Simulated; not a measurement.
# CuCrS2, r2SCAN +U: a self-consistent calculation at fixed positions

Program: an electronic-structure code (development build), plane waves with its own PAW datasets. The cell matches entry 9012113 of the Crystallography Open Database, at 1.020 times its volume per atom.

## Input

Lengths are in Å, energies in eV and positions fractional. Keys for the starting density, mixing and convergence are left out.

```yaml
crystal:
  lattice:
    - [1.75213064, 1.01159724, 6.27361619]
    - [-1.75213064, 1.01159724, 6.27361619]
    - [0.0, -2.02318442, 6.27361619]
  atoms:
    - { symbol: Cu, position: [0.1481, 0.1481, 0.1481] }
    - { symbol: Cr, position: [0.0, 0.0, 0.0] }
    - { symbol: S, position: [0.2657, 0.2657, 0.2657] }
    - { symbol: S, position: [0.7425, 0.7425, 0.7425] }
kpoints:
  mp_grid: { grid: [6, 6, 6], shift: [0.0, 0.0, 0.0] }
magnetization:
  spin_polarized: true
scf:
  occupations: { method: fermi_dirac }
hamiltonian:
  pseudopotentials: { kind: paw }
  xc: r2scan
  hubbard:
    projectors: all-electron-ortho-atomic
    sites:
      - { species: Cr, l: d, u_eff: 6.17 }
      - { species: Cu, l: d, u_eff: 1.72 }
basis:
  ecutwfc: 500
```

## Result

- Free energy: -11825.1824 eV per cell, -2956.2956 eV per atom (its zero depends on the PAW datasets)
- Energy extrapolated to zero smearing: -11825.1777 eV per cell
- Valence electrons: 45
- k-points at the start of the run: 32
- Spin: collinear
- Total spin moment of the cell: about 3.0 μB

Electrons near each atom are the smooth valence density's integral over a sphere (radii in Å: Cu 1.40, Cr 1.40, S 1.32). The spheres may overlap, only waves up to 11 Å⁻¹ are summed, and the values aren't ionic charges. The spin moments are the program's own, from other spheres that don't overlap.

| Atom | Electrons | Spin moment, μB |
|---|---|---|
| Cu 1 | 18.58 | -0.10 |
| Cr 2 | 13.33 | 3.27 |
| S 3 | 5.54 | -0.26 |
| S 4 | 5.55 | -0.20 |

Long-wave Fourier components of the smooth valence density, as its integral over the cell times exp(-iG·r), in electrons:

| h k l | d, Å | Re | Im |
|---|---|---|---|
| 1 1 1 | 6.274 | -2.00 | -6.20 |
| 2 2 2 | 3.137 | 15.9 | 10.4 |
| 0 0 1 | 2.996 | 17.7 | -11.7 |
| 1 0 0 | 2.996 | 17.7 | -11.7 |
| 0 1 0 | 2.996 | 17.7 | -11.7 |
| 1 0 1 | 2.888 | 0.12 | -13.5 |
| 0 1 1 | 2.888 | 0.12 | -13.5 |
| 1 1 0 | 2.888 | 0.12 | -13.5 |
| 1 1 2 | 2.550 | 0.64 | 7.02 |
| 2 1 1 | 2.550 | 0.64 | 7.02 |
| 1 2 1 | 2.550 | 0.64 | 7.02 |
| 2 1 2 | 2.363 | 5.91 | 13.0 |
| 1 2 2 | 2.363 | 5.91 | 13.0 |
| 2 2 1 | 2.363 | 5.91 | 13.0 |

This state isn't known to be the ground state.
